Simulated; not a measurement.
# CoHf, HSE06: a self-consistent calculation at fixed positions

Program: an electronic-structure code (development build), plane waves with its own PAW datasets. The cell is a known structure type with other elements put in, then strained and with its atoms displaced. It was generated, and needn't be a real material.

## Input

Lengths are in Å, energies in eV and positions fractional. Keys for the starting density, mixing and convergence are left out.

```yaml
crystal:
  lattice:
    - [3.270542, 0.013055, 0.081336]
    - [0.013055, 3.166595, 0.003677]
    - [0.081336, 0.003677, 3.140808]
  atoms:
    - { symbol: Co, position: [0.508964, 0.549069, 0.501685] }
    - { symbol: Hf, position: [0.972833, 0.999982, 0.030981] }
kpoints:
  mp_grid: { grid: [4, 4, 4], shift: [0, 0, 0] }
magnetization:
  spin_polarized: false
scf:
  occupations: { method: fermi_dirac, width: 0.0536 }
hamiltonian:
  pseudopotentials: { kind: paw }
  xc: hse06
basis:
  ecutwfc: 420
```

## Result

The hybrid ran on the mesh above. Its free energy and density were then corrected to a 6×6×6 mesh, by adding the change that a PBE run showed between the two meshes.

- Free energy: -20845.5935 eV per cell, -10422.7967 eV per atom (its zero depends on the PAW datasets)
- Valence electrons: 43
- k-points at the start of the run: 36
- Spin: not polarised

Electrons near each atom are the smooth valence density's integral over a sphere (radii in Å: Co 1.39, Hf 1.40). The spheres may overlap, only waves up to 11 Å⁻¹ are summed, and the values aren't ionic charges.

| Atom | Electrons |
|---|---|
| Co 1 | 16.89 |
| Hf 2 | 23.98 |

Long-wave Fourier components of the smooth valence density, as its integral over the cell times exp(-iG·r), in electrons:

| h k l | d, Å | Re | Im |
|---|---|---|---|
| 1 0 0 | 3.267 | 4.81 | 3.88 |
| 0 1 0 | 3.167 | 5.55 | 3.98 |
| 0 0 1 | 3.138 | 4.49 | -3.34 |
| 1 0 1 | 2.323 | 24.9 | -1.06 |
| 1 1 0 | 2.283 | 23.6 | -1.43 |
| 1 -1 0 | 2.265 | 23.8 | 4.97 |
| 0 1 1 | 2.231 | 23.3 | -5.92 |
| 0 1 -1 | 2.227 | 23.3 | -0.46 |
| 1 0 -1 | 2.208 | 23.0 | 4.32 |
| 1 1 1 | 1.879 | 2.92 | 3.02 |
| 1 -1 1 | 1.867 | 2.51 | -2.40 |
| 1 1 -1 | 1.815 | 1.92 | 6.84 |
| 1 -1 -1 | 1.808 | 1.65 | 1.58 |
| 2 0 0 | 1.634 | 16.4 | 2.17 |

This state isn't known to be the ground state.
